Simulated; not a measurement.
# NH3, PBEsol: a self-consistent calculation at fixed positions

Program: an electronic-structure code (development build), plane waves with its own PAW datasets. The system is an isolated atom, molecule or cluster in a periodic box.

## Input

Lengths are in Å, energies in eV and positions fractional. Keys for the starting density, mixing and convergence are left out.

```yaml
crystal:
  lattice:
    - [10.769383, 0.0, 0.0]
    - [0.0, 10.798942, 0.0]
    - [0.0, 0.0, 9.709817]
  atoms:
    - { symbol: "N", position: [0.512837887, 0.485842244, 0.528256589] }
    - { symbol: H, position: [0.57466994, 0.424165845, 0.488556485] }
    - { symbol: H, position: [0.535806877, 0.575834155, 0.505295046] }
    - { symbol: H, position: [0.42533006, 0.457298874, 0.471743411] }
kpoints:
  mp_grid: { grid: [1, 1, 1], shift: [0.0, 0.0, 0.0] }
magnetization:
  spin_polarized: false
scf:
  occupations: { method: fermi_dirac }
  lower_state_search: "off"
hamiltonian:
  pseudopotentials: { kind: paw }
  xc: pbesol
basis:
  ecutwfc: 420
```

## Result

- Free energy: -426.2615 eV per cell, -106.5654 eV per atom (its zero depends on the PAW datasets)
- Energy extrapolated to zero smearing: -426.2615 eV per cell
- Valence electrons: 8
- k-points at the start of the run: 1
- Spin: not polarised

Electrons near each atom are the smooth valence density's integral over a sphere (radii in Å: N 1.02, H 0.66). The spheres may overlap, only waves up to 11 Å⁻¹ are summed, and the values aren't ionic charges.

| Atom | Electrons |
|---|---|
| N 1 | 5.31 |
| H 2 | 0.96 |
| H 3 | 0.93 |
| H 4 | 0.77 |

Long-wave Fourier components of the smooth valence density, as its integral over the cell times exp(-iG·r), in electrons:

| h k l | d, Å | Re | Im |
|---|---|---|---|
| 0 1 0 | 10.799 | -7.52 | -0.69 |
| 1 0 0 | 10.769 | -7.52 | 0.59 |
| 0 0 1 | 9.710 | -7.49 | 0.81 |
| 1 1 0 | 7.625 | 7.10 | 0.09 |
| 1 -1 0 | 7.625 | 7.05 | -1.16 |
| 0 1 1 | 7.220 | 7.07 | -0.13 |
| 0 1 -1 | 7.220 | 7.00 | 1.43 |
| 1 0 1 | 7.212 | 6.95 | -1.35 |
| 1 0 -1 | 7.212 | 7.15 | 0.23 |
| 1 1 1 | 5.997 | -6.60 | 0.70 |
| 1 1 -1 | 5.997 | -6.72 | -0.84 |
| 1 -1 1 | 5.997 | -6.47 | 1.84 |
| 1 -1 -1 | 5.997 | -6.74 | 0.33 |
| 0 2 0 | 5.399 | 6.24 | 1.23 |

This state isn't known to be the ground state.
